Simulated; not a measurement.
# Mo2Br5, LDA with spin-orbit coupling: a self-consistent calculation at fixed positions

Program: an electronic-structure code (development build), plane waves with its own PAW datasets. The cell is a crystal's, with a point defect. It was generated, and needn't be a real material.

## Input

Lengths are in Å, energies in eV and positions fractional. Keys for the starting density, mixing and convergence are left out.

```yaml
crystal:
  lattice:
    - [3.222138, 5.472578, -0.057286]
    - [-3.06769, 5.383407, -0.06335]
    - [-3.113342, 1.69778, 6.093942]
  atoms:
    - { symbol: Mo, position: [0.374427, 0.317604, 0.005316], spin: 2, spin_axis: [-0.44157, 0.2408, 0.86431] }
    - { symbol: Mo, position: [0.668774, 0.648039, 0.99494], spin: 2, spin_axis: [-0.44157, 0.2408, 0.86431] }
    - { symbol: Br, position: [0.072741, 0.175233, 0.218211] }
    - { symbol: Br, position: [0.771985, 0.828209, 0.224212] }
    - { symbol: Br, position: [0.40313, 0.545433, 0.202621] }
    - { symbol: Br, position: [0.896126, 0.840835, 0.732122] }
    - { symbol: Br, position: [0.580222, 0.470191, 0.773426] }
kpoints:
  mp_grid: { grid: [4, 4, 3], shift: [0.0, 0.5, 0.0] }
magnetization:
  noncollinear: true
  spin_orbit: true
scf:
  occupations: { method: fermi_dirac }
hamiltonian:
  pseudopotentials: { kind: paw_fr }
  xc: lda
basis:
  ecutwfc: 420
```

## Result

- Free energy: -23158.7624 eV per cell, -3308.3946 eV per atom (its zero depends on the PAW datasets)
- Energy extrapolated to zero smearing: -23158.7093 eV per cell
- Valence electrons: 63
- k-points at the start of the run: 48
- Spin: spinor wavefunctions
- Total spin moment of the cell: about (0.1, 0.4, 0.5) μB

Electrons near each atom are the smooth valence density's integral over a sphere (radii in Å: Mo 1.40, Br 1.40). The spheres may overlap, only waves up to 11 Å⁻¹ are summed, and the values aren't ionic charges. The spin moments are the program's own, under a smooth weight round each atom that overlaps its neighbours', so an atom can show some of a neighbour's spin and they needn't add up to the total.

| Atom | Electrons | Spin moment (x, y, z), μB |
|---|---|---|
| Mo 1 | 12.66 | 0.17, 0.96, 1.19 |
| Mo 2 | 12.67 | -0.12, -0.74, -0.94 |
| Br 3 | 6.12 | 0.00, -0.01, -0.02 |
| Br 4 | 6.16 | 0.00, 0.02, 0.02 |
| Br 5 | 6.25 | 0.00, 0.01, 0.01 |
| Br 6 | 6.05 | 0.00, -0.01, -0.01 |
| Br 7 | 6.32 | 0.01, 0.03, 0.03 |

Long-wave Fourier components of the smooth valence density, as its integral over the cell times exp(-iG·r), in electrons:

| h k l | d, Å | Re | Im |
|---|---|---|---|
| 0 0 1 | 6.116 | 27.5 | -5.32 |
| 1 0 0 | 5.263 | -12.5 | 7.52 |
| 1 1 0 | 5.234 | -3.23 | 3.36 |
| 0 1 1 | 5.140 | -15.5 | -3.86 |
| 1 0 -1 | 4.742 | -8.16 | 2.65 |
| 0 1 0 | 4.664 | -12.9 | 3.33 |
| 1 1 1 | 4.625 | -9.73 | 3.01 |
| 1 1 -1 | 3.542 | -3.19 | -3.15 |
| 1 0 1 | 3.509 | -15.9 | 0.25 |
| 0 1 2 | 3.467 | -7.33 | -4.93 |
| 2 1 0 | 3.175 | 5.93 | -5.65 |
| 1 -1 -1 | 3.144 | 9.05 | -0.97 |
| 1 2 1 | 3.097 | 9.07 | 3.18 |
| 1 0 -2 | 3.067 | -8.64 | -1.10 |

This state isn't known to be the ground state.
